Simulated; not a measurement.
# IrO6Ba2Sr, PBE: a self-consistent calculation at fixed positions

Program: an electronic-structure code (development build), plane waves with its own PAW datasets. The cell matches entry 4030607 of the Crystallography Open Database, at 1.048 times its volume per atom.

## Input

Lengths are in Å, energies in eV and positions fractional. Keys for the starting density, mixing and convergence are left out.

```yaml
crystal:
  lattice:
    - [6.118973, 0.0, 0.0]
    - [3.014983, 5.324634, 0.0]
    - [3.014983, 1.757582, 5.02619]
  atoms:
    - { symbol: Ir, position: [0.5, 0.5, 0.5] }
    - { symbol: O, position: [0.7222, 0.7222, 0.2747] }
    - { symbol: O, position: [0.2747, 0.7222, 0.7222] }
    - { symbol: O, position: [0.7222, 0.2747, 0.7222] }
    - { symbol: O, position: [0.2778, 0.2778, 0.7253] }
    - { symbol: O, position: [0.2778, 0.7253, 0.2778] }
    - { symbol: O, position: [0.7253, 0.2778, 0.2778] }
    - { symbol: Ba, position: [0.2505, 0.2505, 0.2505] }
    - { symbol: Ba, position: [0.7495, 0.7495, 0.7495] }
    - { symbol: Sr, position: [0.0, 0.0, 0.0] }
kpoints:
  mp_grid: { grid: [4, 4, 4], shift: [0.5, 0.5, 0.5] }
magnetization:
  spin_polarized: false
scf:
  occupations: { method: fermi_dirac }
  lower_state_search: "off"
hamiltonian:
  pseudopotentials: { kind: paw }
  xc: pbe
basis:
  ecutwfc: 420
```

## Result

- Free energy: -30788.9023 eV per cell, -3078.8902 eV per atom (its zero depends on the PAW datasets)
- Energy extrapolated to zero smearing: -30788.7672 eV per cell
- Valence electrons: 83
- k-points at the start of the run: 10
- Spin: not polarised

Electrons near each atom are the smooth valence density's integral over a sphere (radii in Å: Ir 1.40, O 0.95, Ba 1.40, Sr 1.40). The spheres may overlap, only waves up to 11 Å⁻¹ are summed, and the values aren't ionic charges.

| Atom | Electrons |
|---|---|
| Ir 1 | 16.87 |
| O 2 | 5.66 |
| O 3 | 5.66 |
| O 4 | 5.66 |
| O 5 | 5.66 |
| O 6 | 5.66 |
| O 7 | 5.66 |
| Ba 8 | 7.31 |
| Ba 9 | 7.31 |
| Sr 10 | 8.25 |

Long-wave Fourier components of the smooth valence density, as its integral over the cell times exp(-iG·r), in electrons:

| h k l | d, Å | Re | Im |
|---|---|---|---|
| 0 1 0 | 5.026 | -11.8 | 0.00 |
| 1 0 0 | 5.026 | -11.8 | 0.00 |
| 0 0 1 | 5.026 | -11.8 | 0.00 |
| 1 1 1 | 4.978 | -12.5 | 0.00 |
| 0 1 1 | 4.342 | 19.2 | 0.00 |
| 1 0 1 | 4.342 | 19.2 | 0.00 |
| 1 1 0 | 4.342 | 19.2 | 0.00 |
| 1 0 -1 | 3.082 | 13.7 | 0.00 |
| 1 -1 0 | 3.082 | 13.7 | 0.00 |
| 0 1 -1 | 3.082 | 13.7 | 0.00 |
| 1 1 2 | 3.059 | 13.7 | 0.00 |
| 1 2 1 | 3.059 | 13.7 | 0.00 |
| 2 1 1 | 3.059 | 13.7 | 0.00 |
| 1 -1 -1 | 2.627 | -3.05 | 0.00 |

This state isn't known to be the ground state.
